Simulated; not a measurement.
# S6B2Tl2, Hartree-Fock: a self-consistent calculation at fixed positions

Program: an electronic-structure code (development build), plane waves with its own PAW datasets. The cell is a known structure type with other elements put in, at an estimated volume. It was generated, and needn't be a real material.

## Input

Lengths are in Å, energies in eV and positions fractional. Keys for the starting density, mixing and convergence are left out.

```yaml
crystal:
  lattice:
    - [-2.720518, 0.0, 6.144999]
    - [5.893625, 0.0, 0.0]
    - [1.586553, 5.786863, 3.0725]
  atoms:
    - { symbol: S, position: [0.07831, 0.09689, 0.86722] }
    - { symbol: S, position: [0.94553, 0.46411, 0.13278] }
    - { symbol: B, position: [0.7241, 0.8051, 0.0478] }
    - { symbol: B, position: [0.7719, 0.3529, 0.9522] }
    - { symbol: S, position: [0.51661, 0.96001, 0.10538] }
    - { symbol: S, position: [0.62199, 0.56539, 0.89462] }
    - { symbol: S, position: [0.69343, 0.57983, 0.33474] }
    - { symbol: S, position: [0.02817, 0.41457, 0.66526] }
    - { symbol: Tl, position: [0.11348, 0.0855, 0.35108] }
    - { symbol: Tl, position: [0.46456, 0.93658, 0.64892] }
kpoints:
  mp_grid: { grid: [2, 2, 2], shift: [0, 0, 0] }
magnetization:
  spin_polarized: false
scf:
  occupations: { method: fermi_dirac, width: 0.0249 }
hamiltonian:
  pseudopotentials: { kind: paw }
  xc: hf
basis:
  ecutwfc: 420
```

## Result

The hybrid ran on the mesh above. Its free energy and density were then corrected to a 4×4×3 mesh, by adding the change that a PBE run showed between the two meshes.

- Free energy: -28256.9549 eV per cell, -2825.6955 eV per atom (its zero depends on the PAW datasets)
- Valence electrons: 68
- k-points at the start of the run: 6
- Spin: not polarised

Electrons near each atom are the smooth valence density's integral over a sphere (radii in Å: S 1.32, B 1.15, Tl 1.40). The spheres may overlap, only waves up to 11 Å⁻¹ are summed, and the values aren't ionic charges.

| Atom | Electrons |
|---|---|
| S 1 | 5.38 |
| S 2 | 5.38 |
| B 3 | 3.04 |
| B 4 | 3.04 |
| S 5 | 5.59 |
| S 6 | 5.59 |
| S 7 | 5.39 |
| S 8 | 5.39 |
| Tl 9 | 11.12 |
| Tl 10 | 11.12 |

Long-wave Fourier components of the smooth valence density, as the integral over the cell of the density times exp(-iG·r), in electrons:

| h k l | d, Å | Re | Im |
|---|---|---|---|
| 0 0 1 | 5.787 | 1.05 | 0.00 |
| 1 0 0 | 5.427 | 0.98 | 2.02 |
| 1 0 1 | 5.427 | 0.98 | 2.02 |
| 0 1 0 | 4.885 | 9.08 | -1.65 |
| 0 1 1 | 4.885 | -9.07 | 1.65 |
| 1 -1 1 | 3.883 | -4.99 | -9.64 |
| 1 -1 -1 | 3.883 | 4.99 | 9.64 |
| 1 0 2 | 3.267 | -1.37 | 13.6 |
| 1 0 -1 | 3.267 | -1.37 | 13.6 |
| 2 -1 0 | 3.179 | 12.2 | -1.54 |
| 2 -1 1 | 3.179 | -12.2 | 1.54 |
| 0 1 -1 | 3.137 | -3.93 | 0.36 |
| 0 1 2 | 3.137 | 3.93 | -0.36 |
| 2 0 1 | 3.072 | -7.26 | 6.78 |

This state isn't known to be the ground state.
